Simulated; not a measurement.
# Co2C2O6, PBE: a self-consistent calculation at fixed positions

Program: an electronic-structure code (development build), plane waves with its own PAW datasets. The cell is strained, with displaced atoms. It was generated, and needn't be a real material.

## Input

Lengths are in Å, energies in eV and positions fractional. Keys for the starting density, mixing and convergence are left out.

```yaml
crystal:
  lattice:
    - [4.716595, 0.093189, -0.003886]
    - [-2.277593, 4.081161, -0.157236]
    - [-0.057961, -2.948486, 5.195614]
  atoms:
    - { symbol: Co, position: [0.990849, 0.024828, 0.030578] }
    - { symbol: Co, position: [0.488351, 0.98235, 0.503716] }
    - { symbol: C, position: [0.230928, 0.474489, 0.730277] }
    - { symbol: C, position: [0.732166, 0.509884, 0.269132] }
    - { symbol: O, position: [0.966107, 0.226629, 0.754511] }
    - { symbol: O, position: [0.528484, 0.525252, 0.764283] }
    - { symbol: O, position: [0.226986, 0.782994, 0.758806] }
    - { symbol: O, position: [0.019401, 0.780592, 0.251931] }
    - { symbol: O, position: [0.453414, 0.473644, 0.234095] }
    - { symbol: O, position: [0.744756, 0.253785, 0.263332] }
kpoints:
  mp_grid: { grid: [5, 5, 4], shift: [0.0, 0.5, 0.5] }
magnetization:
  spin_polarized: true
scf:
  occupations: { method: gaussian, width: 0.2146 }
hamiltonian:
  pseudopotentials: { kind: paw }
  xc: pbe
basis:
  ecutwfc: 420
```

## Result

- Free energy: -14153.5236 eV per cell, -1415.3524 eV per atom (its zero depends on the PAW datasets)
- Energy extrapolated to zero smearing: -14153.5133 eV per cell
- Valence electrons: 78
- k-points at the start of the run: 50
- Spin: collinear
- Total spin moment of the cell: about 0.0 μB

Electrons near each atom are the smooth valence density's integral over a sphere (radii in Å: Co 1.39, C 1.06, O 0.95). The spheres may overlap, only waves up to 11 Å⁻¹ are summed, and the values aren't ionic charges. The spin moments are the program's own, from other spheres that don't overlap.

| Atom | Electrons | Spin moment, μB |
|---|---|---|
| Co 1 | 16.35 | -2.42 |
| Co 2 | 16.13 | 2.47 |
| C 3 | 5.45 | 0.00 |
| C 4 | 6.08 | 0.00 |
| O 5 | 5.90 | 0.01 |
| O 6 | 5.92 | 0.01 |
| O 7 | 5.81 | 0.01 |
| O 8 | 5.81 | -0.01 |
| O 9 | 6.06 | 0.00 |
| O 10 | 6.07 | -0.01 |

Long-wave Fourier components of the smooth valence density, as the integral over the cell of the density times exp(-iG·r), in electrons:

| h k l | d, Å | Re | Im |
|---|---|---|---|
| 0 0 1 | 5.078 | -0.03 | -2.45 |
| 0 1 -1 | 4.053 | 0.95 | -1.81 |
| 1 0 0 | 3.976 | 0.78 | -0.29 |
| 1 -1 0 | 3.854 | 0.46 | 1.94 |
| 1 0 -1 | 3.713 | 15.2 | 2.75 |
| 1 -1 1 | 3.615 | 15.6 | -1.03 |
| 0 1 0 | 3.510 | 14.7 | -0.95 |
| 0 1 -2 | 2.909 | 33.9 | 4.78 |
| 1 0 1 | 2.757 | 31.6 | -0.63 |
| 1 -1 -1 | 2.715 | 33.5 | 5.16 |
| 0 0 2 | 2.539 | -4.62 | -3.52 |
| 1 0 -2 | 2.505 | -0.32 | 3.19 |
| 1 -1 2 | 2.475 | 0.28 | -0.93 |
| 1 1 -1 | 2.413 | 14.9 | 3.40 |

This state isn't known to be the ground state.
